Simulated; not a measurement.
# Mn3InN, PBE: a self-consistent calculation at fixed positions

Program: an electronic-structure code (development build), plane waves with its own PAW datasets. The cell is a known structure type with other elements put in, at an estimated volume. It was generated, and needn't be a real material.

## Input

Lengths are in Å, energies in eV and positions fractional. Keys for the starting density, mixing and convergence are left out.

```yaml
crystal:
  lattice:
    - [4.078526, 0.0, 0.0]
    - [0.0, 4.078526, 0.0]
    - [0.0, 0.0, 4.078526]
  atoms:
    - { symbol: Mn, position: [0.0, 0.5, 0.5] }
    - { symbol: Mn, position: [0.5, 0.0, 0.5] }
    - { symbol: Mn, position: [0.5, 0.5, 0.0] }
    - { symbol: In, position: [0.0, 0.0, 0.0] }
    - { symbol: "N", position: [0.5, 0.5, 0.5] }
kpoints:
  mp_grid: { grid: [5, 5, 5], shift: [0.5, 0.5, 0.5] }
magnetization:
  spin_polarized: false
scf:
  occupations: { method: fermi_dirac }
  lower_state_search: "off"
hamiltonian:
  pseudopotentials: { kind: paw }
  xc: pbe
basis:
  ecutwfc: 420
```

## Result

- Free energy: -17677.5989 eV per cell, -3535.5198 eV per atom (its zero depends on the PAW datasets)
- Energy extrapolated to zero smearing: -17677.4282 eV per cell
- Valence electrons: 63
- k-points at the start of the run: 10
- Spin: not polarised

Electrons near each atom are the smooth valence density's integral over a sphere (radii in Å: Mn 1.40, In 1.40, N 1.02). The spheres may overlap, only waves up to 11 Å⁻¹ are summed, and the values aren't ionic charges.

| Atom | Electrons |
|---|---|
| Mn 1 | 14.62 |
| Mn 2 | 14.62 |
| Mn 3 | 14.62 |
| In 4 | 11.57 |
| N 5 | 4.94 |

Long-wave Fourier components of the smooth valence density, as its integral over the cell times exp(-iG·r), in electrons:

| h k l | d, Å | Re | Im |
|---|---|---|---|
| 0 0 1 | 4.079 | -6.64 | 0.00 |
| 0 1 0 | 4.079 | -6.64 | 0.00 |
| 1 0 0 | 4.079 | -6.64 | 0.00 |
| 0 1 1 | 2.884 | 0.31 | 0.00 |
| 0 1 -1 | 2.884 | 0.31 | 0.00 |
| 1 0 1 | 2.884 | 0.31 | 0.00 |
| 1 0 -1 | 2.884 | 0.31 | 0.00 |
| 1 1 0 | 2.884 | 0.31 | 0.00 |
| 1 -1 0 | 2.884 | 0.31 | 0.00 |
| 1 1 1 | 2.355 | 29.3 | 0.00 |
| 1 1 -1 | 2.355 | 29.3 | 0.00 |
| 1 -1 1 | 2.355 | 29.3 | 0.00 |
| 1 -1 -1 | 2.355 | 29.3 | 0.00 |
| 0 0 2 | 2.039 | 29.9 | 0.00 |

This state isn't known to be the ground state.
